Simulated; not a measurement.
# K2H2F4, r2SCANh: a self-consistent calculation at fixed positions

Program: an electronic-structure code (development build), plane waves with its own PAW datasets. The cell matches entry 1009029 of the Crystallography Open Database, at 0.997 times its volume per atom.

## Input

Lengths are in Å, energies in eV and positions fractional. Keys for the starting density, mixing and convergence are left out.

```yaml
crystal:
  lattice:
    - [-2.83229, 2.83229, 3.401745]
    - [2.83229, -2.83229, 3.401745]
    - [2.83229, 2.83229, -3.401745]
  atoms:
    - { symbol: K, position: [0.25, 0.25, 0.0] }
    - { symbol: K, position: [0.75, 0.75, 0.0] }
    - { symbol: H, position: [0.5, 0.0, 0.5] }
    - { symbol: H, position: [0.0, 0.5, 0.5] }
    - { symbol: F, position: [0.6408, 0.1408, 0.7816] }
    - { symbol: F, position: [0.1408, 0.3592, 0.5] }
    - { symbol: F, position: [0.3592, 0.8592, 0.2184] }
    - { symbol: F, position: [0.8592, 0.6408, 0.5] }
kpoints:
  mp_grid: { grid: [3, 3, 3], shift: [0, 0, 0] }
magnetization:
  spin_polarized: false
scf:
  occupations: { method: cold, width: 0.1605 }
hamiltonian:
  pseudopotentials: { kind: paw }
  xc: r2scanh
basis:
  ecutwfc: 500
```

## Result

The hybrid ran on the mesh above. Its free energy and density were then corrected to a 4×4×5 mesh, by adding the change that an r2SCAN run showed between the two meshes.

- Free energy: -6362.8967 eV per cell, -795.3621 eV per atom (its zero depends on the PAW datasets)
- Valence electrons: 48
- k-points at the start of the run: 6
- Spin: not polarised

Electrons near each atom are the smooth valence density's integral over a sphere (radii in Å: K 1.40, H 0.66, F 0.96). The spheres may overlap, only waves up to 11 Å⁻¹ are summed, and the values aren't ionic charges.

| Atom | Electrons |
|---|---|
| K 1 | 7.83 |
| K 2 | 7.83 |
| H 3 | 0.94 |
| H 4 | 0.94 |
| F 5 | 6.81 |
| F 6 | 6.81 |
| F 7 | 6.81 |
| F 8 | 6.81 |

Long-wave Fourier components of the smooth valence density, as its integral over the cell times exp(-iG·r), in electrons:

| h k l | d, Å | Re | Im |
|---|---|---|---|
| 0 0 1 | 4.005 | 1.32 | 0.00 |
| 1 -1 0 | 4.005 | 1.32 | 0.00 |
| 1 1 -1 | 3.402 | 13.4 | 0.00 |
| 1 -1 1 | 2.832 | 6.19 | 0.00 |
| 1 -1 -1 | 2.832 | 6.19 | 0.00 |
| 0 2 -1 | 2.593 | -17.6 | 0.00 |
| 1 1 0 | 2.593 | -17.6 | 0.00 |
| 1 1 -2 | 2.593 | -17.6 | 0.00 |
| 2 0 -1 | 2.593 | -17.6 | 0.00 |
| 0 1 1 | 2.374 | 14.4 | 0.00 |
| 0 1 -2 | 2.374 | -14.4 | 0.00 |
| 1 0 1 | 2.374 | -14.4 | 0.00 |
| 1 0 -2 | 2.374 | 14.4 | 0.00 |
| 1 -2 0 | 2.374 | -14.4 | 0.00 |

This state isn't known to be the ground state.
